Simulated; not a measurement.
# Ca4As2, PBE: a self-consistent calculation at fixed positions

Program: an electronic-structure code (development build), plane waves with its own PAW datasets. The cell is strained, with displaced atoms. It was generated, and needn't be a real material.

## Input

Lengths are in Å, energies in eV and positions fractional. Keys for the starting density, mixing and convergence are left out.

```yaml
crystal:
  lattice:
    - [-0.001871, 4.671726, -0.006204]
    - [4.702115, -0.001871, -0.001863]
    - [2.353252, 2.345352, -7.807787]
  atoms:
    - { symbol: Ca, position: [0.521056, 0.986448, 0.991749] }
    - { symbol: Ca, position: [0.944524, 0.47959, 0.004156] }
    - { symbol: Ca, position: [0.309546, 0.360806, 0.342597] }
    - { symbol: Ca, position: [0.677089, 0.690136, 0.668398] }
    - { symbol: As, position: [0.078571, 0.128971, 0.758899] }
    - { symbol: As, position: [0.920584, 0.859162, 0.245702] }
kpoints:
  mp_grid: { grid: [4, 4, 3], shift: [0.5, 0.0, 0.5] }
magnetization:
  spin_polarized: false
scf:
  occupations: { method: fermi_dirac }
  lower_state_search: "off"
hamiltonian:
  pseudopotentials: { kind: paw }
  xc: pbe
basis:
  ecutwfc: 420
```

## Result

- Free energy: -16984.5441 eV per cell, -2830.7574 eV per atom (its zero depends on the PAW datasets)
- Energy extrapolated to zero smearing: -16984.5187 eV per cell
- Valence electrons: 70
- k-points at the start of the run: 24
- Spin: not polarised

Electrons near each atom are the smooth valence density's integral over a sphere (radii in Å: Ca 1.40, As 1.40). The spheres may overlap, only waves up to 11 Å⁻¹ are summed, and the values aren't ionic charges.

| Atom | Electrons |
|---|---|
| Ca 1 | 8.59 |
| Ca 2 | 8.55 |
| Ca 3 | 8.35 |
| Ca 4 | 8.36 |
| As 5 | 14.08 |
| As 6 | 14.04 |

Long-wave Fourier components of the smooth valence density, as its integral over the cell times exp(-iG·r), in electrons:

| h k l | d, Å | Re | Im |
|---|---|---|---|
| 0 0 1 | 7.804 | 9.87 | 0.52 |
| 0 1 1 | 4.503 | 12.6 | 2.03 |
| 0 1 0 | 4.501 | 9.07 | 1.49 |
| 1 0 1 | 4.479 | 3.91 | 2.66 |
| 1 0 0 | 4.472 | 15.6 | 3.28 |
| 0 0 2 | 3.902 | -16.0 | 1.49 |
| 0 1 2 | 3.490 | -1.40 | -2.28 |
| 0 1 -1 | 3.487 | -3.74 | -3.17 |
| 1 0 2 | 3.481 | -6.60 | 2.13 |
| 1 0 -1 | 3.471 | 2.12 | 4.18 |
| 1 -1 0 | 3.315 | 20.3 | 1.72 |
| 1 1 1 | 3.313 | 21.7 | -3.90 |
| 1 -1 1 | 3.053 | -21.9 | -0.56 |
| 1 1 2 | 3.052 | -18.8 | -1.70 |

This state isn't known to be the ground state.
